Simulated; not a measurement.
# TlCs2F5Bi, PBE: a self-consistent calculation at fixed positions

Program: an electronic-structure code (development build), plane waves with its own PAW datasets. The cell is a crystal's, with a point defect. It was generated, and needn't be a real material.

## Input

Lengths are in Å, energies in eV and positions fractional. Keys for the starting density, mixing and convergence are left out.

```yaml
crystal:
  lattice:
    - [-0.047059, 4.925078, 4.917846]
    - [4.905753, -0.054652, 4.925439]
    - [4.884359, 4.911278, -0.033258]
  atoms:
    - { symbol: Tl, position: [0.482903, 0.50484, 0.515937] }
    - { symbol: Cs, position: [0.219049, 0.244241, 0.258737] }
    - { symbol: Cs, position: [0.728071, 0.791287, 0.731265] }
    - { symbol: F, position: [0.219368, 0.752848, 0.269677] }
    - { symbol: F, position: [0.284434, 0.749402, 0.768202] }
    - { symbol: F, position: [0.760336, 0.229876, 0.784146] }
    - { symbol: F, position: [0.211389, 0.256415, 0.750981] }
    - { symbol: F, position: [0.763409, 0.778441, 0.236499] }
    - { symbol: Bi, position: [0.995394, 0.014713, 0.989556] }
kpoints:
  mp_grid: { grid: [3, 3, 3], shift: [0.5, 0.0, 0.5] }
magnetization:
  spin_polarized: false
scf:
  occupations: { method: fermi_dirac }
  lower_state_search: "off"
hamiltonian:
  pseudopotentials: { kind: paw }
  xc: pbe
basis:
  ecutwfc: 420
```

## Result

- Free energy: -39229.5873 eV per cell, -4358.8430 eV per atom (its zero depends on the PAW datasets)
- Energy extrapolated to zero smearing: -39229.5394 eV per cell
- Valence electrons: 81
- k-points at the start of the run: 14
- Spin: not polarised

Electrons near each atom are the smooth valence density's integral over a sphere (radii in Å: Tl 1.40, Cs 1.40, F 0.96, Bi 1.40). The spheres may overlap, only waves up to 11 Å⁻¹ are summed, and the values aren't ionic charges.

| Atom | Electrons |
|---|---|
| Tl 1 | 11.16 |
| Cs 2 | 6.67 |
| Cs 3 | 6.68 |
| F 4 | 6.65 |
| F 5 | 6.64 |
| F 6 | 6.68 |
| F 7 | 6.67 |
| F 8 | 6.65 |
| Bi 9 | 12.63 |

Long-wave Fourier components of the smooth valence density, as its integral over the cell times exp(-iG·r), in electrons:

| h k l | d, Å | Re | Im |
|---|---|---|---|
| 0 1 0 | 5.729 | 5.07 | 5.66 |
| 1 0 0 | 5.718 | 4.28 | -6.92 |
| 0 0 1 | 5.696 | 2.30 | 8.23 |
| 1 1 1 | 5.645 | 6.29 | 6.34 |
| 1 0 1 | 4.945 | 16.3 | -0.41 |
| 1 1 0 | 4.938 | 16.7 | -0.02 |
| 0 1 1 | 4.918 | 29.2 | -2.37 |
| 1 -1 0 | 3.512 | 18.6 | 7.72 |
| 0 1 -1 | 3.509 | 7.29 | -2.09 |
| 1 0 -1 | 3.494 | 18.5 | 5.24 |
| 2 1 1 | 3.480 | 6.92 | -1.41 |
| 1 2 1 | 3.475 | 19.1 | 1.67 |
| 1 1 2 | 3.463 | 19.3 | 6.17 |
| 1 -1 1 | 2.997 | -5.32 | -3.94 |

This state isn't known to be the ground state.
